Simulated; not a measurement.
# Cs2Zr2Cu2Se6, PBE: a self-consistent calculation at fixed positions

Program: an electronic-structure code (development build), plane waves with its own PAW datasets. The cell is disordered. It was generated, and needn't be a real material.

## Input

Lengths are in Å, energies in eV and positions fractional. Keys for the starting density, mixing and convergence are left out.

```yaml
crystal:
  lattice:
    - [7.163274, -0.492803, -0.501613]
    - [0.180793, 6.519824, 0.294323]
    - [0.381799, 1.282527, 7.506772]
  atoms:
    - { symbol: Cs, position: [0.24244, 0.754601, 0.2114] }
    - { symbol: Cs, position: [0.726, 0.476853, 0.311544] }
    - { symbol: Zr, position: [0.812765, 0.037161, 0.130477] }
    - { symbol: Zr, position: [0.962472, 0.269129, 0.736477] }
    - { symbol: Cu, position: [0.970124, 0.772268, 0.569068] }
    - { symbol: Cu, position: [0.210862, 0.117403, 0.479656] }
    - { symbol: Se, position: [0.891217, 0.740261, 0.909883] }
    - { symbol: Se, position: [0.429157, 0.489772, 0.639355] }
    - { symbol: Se, position: [0.330909, 0.18422, 0.897508] }
    - { symbol: Se, position: [0.57006, 0.880365, 0.500504] }
    - { symbol: Se, position: [0.283741, 0.796182, 0.764744] }
    - { symbol: Se, position: [0.612177, 0.001481, 0.800815] }
kpoints:
  mp_grid: { grid: [3, 3, 3], shift: [0.5, 0.5, 0.0] }
magnetization:
  spin_polarized: false
scf:
  occupations: { method: fermi_dirac }
  lower_state_search: "off"
hamiltonian:
  pseudopotentials: { kind: paw }
  xc: pbe
basis:
  ecutwfc: 420
```

## Result

- Free energy: -65769.9974 eV per cell, -5480.8331 eV per atom (its zero depends on the PAW datasets)
- Energy extrapolated to zero smearing: -65769.8244 eV per cell
- Valence electrons: 176
- k-points at the start of the run: 14
- Spin: not polarised

Electrons near each atom are the smooth valence density's integral over a sphere (radii in Å: Cs 1.40, Zr 1.40, Cu 1.40, Se 1.40). The spheres may overlap, only waves up to 11 Å⁻¹ are summed, and the values aren't ionic charges.

| Atom | Electrons |
|---|---|
| Cs 1 | 6.72 |
| Cs 2 | 6.71 |
| Zr 3 | 9.79 |
| Zr 4 | 9.73 |
| Cu 5 | 18.22 |
| Cu 6 | 18.12 |
| Se 7 | 14.93 |
| Se 8 | 14.87 |
| Se 9 | 14.95 |
| Se 10 | 14.94 |
| Se 11 | 14.89 |
| Se 12 | 15.02 |

Long-wave Fourier components of the smooth valence density, as its integral over the cell times exp(-iG·r), in electrons:

| h k l | d, Å | Re | Im |
|---|---|---|---|
| 0 0 1 | 7.447 | -23.0 | 51.5 |
| 1 0 0 | 7.189 | -1.42 | -10.8 |
| 0 1 0 | 6.373 | 37.3 | 23.4 |
| 0 1 1 | 5.448 | -7.38 | -2.59 |
| 1 0 -1 | 5.229 | -8.98 | 20.2 |
| 1 0 1 | 5.118 | 15.3 | 5.27 |
| 1 -1 0 | 4.863 | 12.2 | -11.2 |
| 1 1 0 | 4.681 | -17.6 | 11.2 |
| 1 -1 -1 | 4.447 | -13.0 | 2.65 |
| 0 1 -1 | 4.402 | 8.80 | -14.9 |
| 1 1 1 | 4.244 | -15.3 | 7.78 |
| 1 -1 1 | 3.777 | -12.1 | -2.83 |
| 1 1 -1 | 3.731 | 10.3 | 24.5 |
| 0 0 2 | 3.724 | 8.58 | 5.13 |

This state isn't known to be the ground state.
